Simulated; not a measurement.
# Na2P4In2K4, r2SCAN: a self-consistent calculation at fixed positions

Program: an electronic-structure code (development build), plane waves with its own PAW datasets. The cell is a known structure type with other elements put in, then strained and with its atoms displaced. It was generated, and needn't be a real material.

## Input

Lengths are in Å, energies in eV and positions fractional. Keys for the starting density, mixing and convergence are left out.

```yaml
crystal:
  lattice:
    - [-0.11996, -0.022548, 6.892846]
    - [6.610226, 0.137477, -0.119748]
    - [3.520298, 7.639005, -3.531707]
  atoms:
    - { symbol: Na, position: [0.250345, 0.996584, 0.006674] }
    - { symbol: Na, position: [0.744861, 0.014333, 0.99572] }
    - { symbol: P, position: [0.587209, 0.626169, 0.180739] }
    - { symbol: P, position: [0.37457, 0.384719, 0.785398] }
    - { symbol: P, position: [0.905902, 0.837769, 0.798429] }
    - { symbol: P, position: [0.103206, 0.196228, 0.212509] }
    - { symbol: In, position: [0.755931, 0.511114, 0.998351] }
    - { symbol: In, position: [0.246365, 0.49962, 0.001951] }
    - { symbol: K, position: [0.8057, 0.418045, 0.647045] }
    - { symbol: K, position: [0.176914, 0.597371, 0.338288] }
    - { symbol: K, position: [0.684297, 0.049789, 0.357001] }
    - { symbol: K, position: [0.323986, 0.92754, 0.655396] }
kpoints:
  mp_grid: { grid: [3, 3, 3], shift: [0.5, 0.5, 0.0] }
magnetization:
  spin_polarized: false
scf:
  occupations: { method: fermi_dirac, width: 0.0352 }
  lower_state_search: "off"
hamiltonian:
  pseudopotentials: { kind: paw }
  xc: r2scan
basis:
  ecutwfc: 500
```

## Result

- Free energy: -23414.0344 eV per cell, -1951.1695 eV per atom (its zero depends on the PAW datasets)
- Energy extrapolated to zero smearing: -23414.0344 eV per cell
- Valence electrons: 100
- k-points at the start of the run: 14
- Spin: not polarised

Electrons near each atom are the smooth valence density's integral over a sphere (radii in Å: Na 1.40, P 1.39, In 1.40, K 1.40). The spheres may overlap, only waves up to 11 Å⁻¹ are summed, and the values aren't ionic charges.

| Atom | Electrons |
|---|---|
| Na 1 | 8.33 |
| Na 2 | 8.31 |
| P 3 | 4.40 |
| P 4 | 4.28 |
| P 5 | 4.36 |
| P 6 | 4.38 |
| In 7 | 11.40 |
| In 8 | 11.44 |
| K 9 | 7.82 |
| K 10 | 7.84 |
| K 11 | 7.82 |
| K 12 | 7.84 |

Long-wave Fourier components of the smooth valence density, as its integral over the cell times exp(-iG·r), in electrons:

| h k l | d, Å | Re | Im |
|---|---|---|---|
| 0 0 1 | 7.554 | 27.1 | 0.09 |
| 1 0 -1 | 6.282 | 1.48 | -0.05 |
| 1 0 0 | 6.255 | 0.18 | -0.54 |
| 0 1 1 | 6.144 | -7.71 | 0.81 |
| 0 1 0 | 5.961 | -7.11 | 1.59 |
| 1 -1 -1 | 4.853 | -2.25 | -0.06 |
| 1 1 0 | 4.685 | 0.47 | 0.26 |
| 1 -1 -2 | 4.148 | 9.50 | -0.72 |
| 0 1 2 | 4.086 | -4.10 | 1.76 |
| 1 0 -2 | 4.076 | 0.66 | 0.89 |
| 1 0 1 | 4.055 | -0.48 | -1.46 |
| 1 1 1 | 4.028 | 7.25 | 0.53 |
| 1 -1 0 | 4.021 | -9.01 | 1.10 |
| 1 1 -1 | 3.937 | -9.87 | -0.95 |

This state isn't known to be the ground state.
